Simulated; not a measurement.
# S2O8Ni2, a composed functional: a self-consistent calculation at fixed positions

Program: an electronic-structure code (development build), plane waves with its own PAW datasets. The cell is a known structure type with other elements put in, at an estimated volume. It was generated, and needn't be a real material.

## Input

Lengths are in Å, energies in eV and positions fractional. Keys for the starting density, mixing and convergence are left out.

```yaml
crystal:
  lattice:
    - [8.618304, 0.0, 0.0]
    - [0.0, 6.660051, 0.0]
    - [-0.526323, 0.0, 4.692254]
  atoms:
    - { symbol: S, position: [0.32, 0.25, 0.98] }
    - { symbol: S, position: [0.68, 0.75, 0.02] }
    - { symbol: O, position: [0.38, 0.25, 0.71] }
    - { symbol: O, position: [0.62, 0.75, 0.29] }
    - { symbol: Ni, position: [0.0, 0.0, 0.0] }
    - { symbol: Ni, position: [0.0, 0.5, 0.0] }
    - { symbol: O, position: [0.15, 0.25, 0.92] }
    - { symbol: O, position: [0.85, 0.75, 0.08] }
    - { symbol: O, position: [0.38, 0.07, 0.12] }
    - { symbol: O, position: [0.62, 0.57, 0.88] }
    - { symbol: O, position: [0.62, 0.93, 0.88] }
    - { symbol: O, position: [0.38, 0.43, 0.12] }
kpoints:
  mp_grid: { grid: [2, 3, 4], shift: [0.0, 0.0, 0.0] }
magnetization:
  spin_polarized: false
scf:
  occupations: { method: fermi_dirac }
  lower_state_search: "off"
hamiltonian:
  pseudopotentials: { kind: paw }
  xc: { exchange: r2scan, correlation: pbesol }
basis:
  ecutwfc: 500
```

## Result

- Free energy: -18057.3981 eV per cell, -1504.7832 eV per atom (its zero depends on the PAW datasets)
- Energy extrapolated to zero smearing: -18057.0942 eV per cell
- Valence electrons: 96
- k-points at the start of the run: 12
- Spin: not polarised

Electrons near each atom are the smooth valence density's integral over a sphere (radii in Å: S 1.32, O 0.95, Ni 1.38). The spheres may overlap, only waves up to 11 Å⁻¹ are summed, and the values aren't ionic charges.

| Atom | Electrons |
|---|---|
| S 1 | 10.92 |
| S 2 | 10.92 |
| O 3 | 5.93 |
| O 4 | 5.93 |
| Ni 5 | 16.85 |
| Ni 6 | 16.85 |
| O 7 | 6.00 |
| O 8 | 6.00 |
| O 9 | 5.92 |
| O 10 | 5.92 |
| O 11 | 5.92 |
| O 12 | 5.92 |

Long-wave Fourier components of the smooth valence density, as its integral over the cell times exp(-iG·r), in electrons:

| h k l | d, Å | Re | Im |
|---|---|---|---|
| 1 0 0 | 8.565 | 10.7 | 0.00 |
| 1 1 0 | 5.258 | -30.4 | 0.00 |
| 1 -1 0 | 5.258 | 30.4 | 0.00 |
| 0 0 1 | 4.692 | 61.2 | 0.00 |
| 1 0 -1 | 4.323 | 22.0 | 0.00 |
| 2 0 0 | 4.282 | 24.9 | 0.00 |
| 1 0 1 | 3.934 | 25.5 | 0.00 |
| 0 1 1 | 3.836 | 9.59 | 0.00 |
| 0 1 -1 | 3.836 | -9.59 | 0.00 |
| 1 1 -1 | 3.626 | -14.4 | 0.00 |
| 1 -1 -1 | 3.626 | 14.4 | 0.00 |
| 2 1 0 | 3.602 | 13.1 | 0.00 |
| 2 -1 0 | 3.602 | -13.1 | 0.00 |
| 1 1 1 | 3.388 | -14.2 | 0.00 |

This state isn't known to be the ground state.
